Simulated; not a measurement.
# As2Ge3, PBE: a self-consistent calculation at fixed positions

Program: an electronic-structure code (development build), plane waves with its own PAW datasets. The cell is a known structure type with other elements put in, at an estimated volume. It was generated, and needn't be a real material.

## Input

Lengths are in Å, energies in eV and positions fractional. Keys for the starting density, mixing and convergence are left out.

```yaml
crystal:
  lattice:
    - [3.638468, 0.0, 0.0]
    - [-1.819234, 3.151008, 0.0]
    - [-1.819234, 1.050336, 8.54969]
  atoms:
    - { symbol: As, position: [0.6, 0.4, 0.8] }
    - { symbol: As, position: [0.4, 0.6, 0.2] }
    - { symbol: Ge, position: [0.789, 0.211, 0.367] }
    - { symbol: Ge, position: [0.211, 0.789, 0.633] }
    - { symbol: Ge, position: [0.0, 0.0, 0.0] }
kpoints:
  mp_grid: { grid: [6, 6, 2], shift: [0.0, 0.0, 0.0] }
magnetization:
  spin_polarized: false
scf:
  occupations: { method: gaussian, width: 0.0409 }
  lower_state_search: "off"
hamiltonian:
  pseudopotentials: { kind: paw }
  xc: pbe
basis:
  ecutwfc: 420
```

## Result

- Free energy: -22596.3602 eV per cell, -4519.2720 eV per atom (its zero depends on the PAW datasets)
- Energy extrapolated to zero smearing: -22596.3581 eV per cell
- Valence electrons: 72
- k-points at the start of the run: 26
- Spin: not polarised

Electrons near each atom are the smooth valence density's integral over a sphere (radii in Å: As 1.40, Ge 1.40). The spheres may overlap, only waves up to 11 Å⁻¹ are summed, and the values aren't ionic charges.

| Atom | Electrons |
|---|---|
| As 1 | 14.26 |
| As 2 | 14.26 |
| Ge 3 | 12.86 |
| Ge 4 | 12.86 |
| Ge 5 | 12.80 |

Long-wave Fourier components of the smooth valence density, as its integral over the cell times exp(-iG·r), in electrons:

| h k l | d, Å | Re | Im |
|---|---|---|---|
| 0 0 1 | 8.550 | 4.22 | 0.00 |
| 0 0 2 | 4.275 | -10.5 | 0.00 |
| 0 1 0 | 3.127 | -2.09 | 0.00 |
| 1 0 0 | 3.127 | -2.09 | 0.00 |
| 1 -1 -1 | 3.127 | -2.08 | 0.00 |
| 0 1 1 | 3.060 | -1.16 | 0.00 |
| 1 0 -1 | 3.060 | -1.16 | 0.00 |
| 1 -1 0 | 3.060 | -1.16 | 0.00 |
| 0 0 3 | 2.850 | 8.65 | 0.00 |
| 0 1 -1 | 2.828 | 4.03 | 0.00 |
| 1 0 1 | 2.828 | 4.03 | 0.00 |
| 1 -1 -2 | 2.828 | 4.04 | 0.00 |
| 0 1 2 | 2.685 | 44.5 | 0.00 |
| 1 0 -2 | 2.685 | 44.5 | 0.00 |

This state isn't known to be the ground state.
